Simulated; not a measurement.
# Cu8Cl8O4, PBE: a self-consistent calculation at fixed positions

Program: an electronic-structure code (development build), plane waves with its own PAW datasets. The cell matches entry 1548340 of the Crystallography Open Database, at 0.975 times its volume per atom.

## Input

Lengths are in Å, energies in eV and positions fractional. Keys for the starting density, mixing and convergence are left out.

```yaml
crystal:
  lattice:
    - [3.69240427, 4.75892146, 9.60698377]
    - [-3.69240427, 4.75892146, 0.0]
    - [3.69240427, 4.75892146, 0.0]
  atoms:
    - { symbol: Cu, position: [0.0, 0.5, 0.5], spin: -1.0 }
    - { symbol: Cu, position: [0.5, 0.0, 0.5], spin: 1.0 }
    - { symbol: Cu, position: [0.0, 0.5, 0.0], spin: -1.0 }
    - { symbol: Cu, position: [0.5, 0.0, 0.0], spin: 1.0 }
    - { symbol: Cu, position: [0.25, 0.75, 0.5], spin: -1.0 }
    - { symbol: Cu, position: [0.75, 0.25, 0.5], spin: -1.0 }
    - { symbol: Cu, position: [0.25, 0.25, 0.5], spin: 1.0 }
    - { symbol: Cu, position: [0.75, 0.75, 0.5], spin: 1.0 }
    - { symbol: Cl, position: [0.32412, 0.0, 0.92588] }
    - { symbol: Cl, position: [0.82412, 0.5, 0.92588] }
    - { symbol: Cl, position: [0.42588, 0.5, 0.32412] }
    - { symbol: Cl, position: [0.92588, 0.0, 0.32412] }
    - { symbol: Cl, position: [0.17588, 0.5, 0.07412] }
    - { symbol: Cl, position: [0.67588, 0.0, 0.07412] }
    - { symbol: Cl, position: [0.07412, 0.0, 0.67588] }
    - { symbol: Cl, position: [0.57412, 0.5, 0.67588] }
    - { symbol: O, position: [0.125, 0.5, 0.625] }
    - { symbol: O, position: [0.625, 0.0, 0.625] }
    - { symbol: O, position: [0.375, 0.0, 0.375] }
    - { symbol: O, position: [0.875, 0.5, 0.375] }
kpoints:
  mp_grid: { grid: [2, 3, 4], shift: [0.0, 0.0, 0.0] }
magnetization:
  spin_polarized: true
scf:
  occupations: { method: fermi_dirac }
hamiltonian:
  pseudopotentials: { kind: paw }
  xc: pbe
basis:
  ecutwfc: 420
```

## Result

- Free energy: -63907.3223 eV per cell, -3195.3661 eV per atom (its zero depends on the PAW datasets)
- Energy extrapolated to zero smearing: -63907.1988 eV per cell
- Valence electrons: 232
- k-points at the start of the run: 14
- Spin: collinear

Electrons near each atom are the smooth valence density's integral over a sphere (radii in Å: Cu 1.40, Cl 1.28, O 0.95). The spheres may overlap, only waves up to 11 Å⁻¹ are summed, and the values aren't ionic charges. The spin moments are the program's own, from other spheres that don't overlap.

| Atom | Electrons | Spin moment, μB |
|---|---|---|
| Cu 1 | 18.90 | -0.38 |
| Cu 2 | 18.90 | -0.38 |
| Cu 3 | 18.90 | -0.38 |
| Cu 4 | 18.90 | -0.38 |
| Cu 5 | 18.90 | 0.38 |
| Cu 6 | 18.90 | 0.38 |
| Cu 7 | 18.90 | 0.38 |
| Cu 8 | 18.90 | 0.38 |
| Cl 9 | 6.25 | -0.11 |
| Cl 10 | 6.25 | -0.11 |
| Cl 11 | 6.25 | 0.11 |
| Cl 12 | 6.25 | 0.11 |
| Cl 13 | 6.25 | -0.11 |
| Cl 14 | 6.25 | -0.11 |
| Cl 15 | 6.25 | 0.11 |
| Cl 16 | 6.25 | 0.11 |
| O 17 | 5.69 | 0.00 |
| O 18 | 5.69 | 0.00 |
| O 19 | 5.69 | 0.00 |
| O 20 | 5.69 | 0.00 |

Long-wave Fourier components of the smooth valence density, as the integral over the cell of the density times exp(-iG·r), in electrons:

| h k l | d, Å | Re | Im |
|---|---|---|---|
| 0 0 1 | 4.987 | -73.2 | 0.00 |
| 1 1 0 | 4.987 | -73.2 | 0.00 |
| 1 -1 0 | 4.987 | -73.2 | 0.00 |
| 2 0 1 | 4.987 | 73.2 | 0.00 |
| 1 -1 -1 | 3.381 | -7.24 | 0.00 |
| 3 1 1 | 3.381 | 7.24 | 0.00 |
| 1 1 -1 | 2.928 | -4.26 | 0.00 |
| 3 -1 1 | 2.928 | 4.26 | 0.00 |
| 0 2 0 | 2.917 | 44.1 | 0.00 |
| 2 0 2 | 2.917 | -44.1 | 0.00 |
| 2 0 -1 | 2.807 | 29.6 | 0.00 |
| 3 1 0 | 2.807 | -29.6 | 0.00 |
| 3 -1 0 | 2.807 | -29.6 | 0.00 |
| 4 0 1 | 2.807 | -29.6 | 0.00 |

This state isn't known to be the ground state.
